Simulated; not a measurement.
# MnPt, a composed functional: a self-consistent calculation at fixed positions

Program: an electronic-structure code (development build), plane waves with its own PAW datasets. The cell is a known structure type with other elements put in, at an estimated volume. It was generated, and needn't be a real material.

## Input

Lengths are in Å, energies in eV and positions fractional. Keys for the starting density, mixing and convergence are left out.

```yaml
crystal:
  lattice:
    - [2.936993, 0.0, 0.0]
    - [0.0, 2.936993, 0.0]
    - [0.0, 0.0, 3.659757]
  atoms:
    - { symbol: Mn, position: [0.0, 0.0, 0.0] }
    - { symbol: Pt, position: [0.5, 0.5, 0.5] }
kpoints:
  mp_grid: { grid: [6, 6, 5], shift: [0.5, 0.5, 0.5] }
magnetization:
  spin_polarized: false
scf:
  occupations: { method: fermi_dirac }
  lower_state_search: "off"
hamiltonian:
  pseudopotentials: { kind: paw }
  xc: { exchange: r2scan, correlation: pbe }
basis:
  ecutwfc: 500
```

## Result

- Free energy: -16436.8605 eV per cell, -8218.4303 eV per atom (its zero depends on the PAW datasets)
- Energy extrapolated to zero smearing: -16436.7809 eV per cell
- Valence electrons: 33
- k-points at the start of the run: 18
- Spin: not polarised

Electrons near each atom are the smooth valence density's integral over a sphere (radii in Å: Mn 1.40, Pt 1.40). The spheres may overlap, only waves up to 11 Å⁻¹ are summed, and the values aren't ionic charges.

| Atom | Electrons |
|---|---|
| Mn 1 | 14.28 |
| Pt 2 | 16.93 |

Long-wave Fourier components of the smooth valence density, as its integral over the cell times exp(-iG·r), in electrons:

| h k l | d, Å | Re | Im |
|---|---|---|---|
| 0 0 1 | 3.660 | -1.14 | 0.00 |
| 0 1 0 | 2.937 | -0.43 | 0.00 |
| 1 0 0 | 2.937 | -0.43 | 0.00 |
| 0 1 1 | 2.291 | 16.3 | 0.00 |
| 0 1 -1 | 2.291 | 16.3 | 0.00 |
| 1 0 1 | 2.291 | 16.3 | 0.00 |
| 1 0 -1 | 2.291 | 16.3 | 0.00 |
| 1 1 0 | 2.077 | 14.5 | 0.00 |
| 1 -1 0 | 2.077 | 14.5 | 0.00 |
| 0 0 2 | 1.830 | 12.2 | 0.00 |
| 1 1 1 | 1.806 | 1.44 | 0.00 |
| 1 1 -1 | 1.806 | 1.44 | 0.00 |
| 1 -1 1 | 1.806 | 1.44 | 0.00 |
| 1 -1 -1 | 1.806 | 1.44 | 0.00 |

This state isn't known to be the ground state.
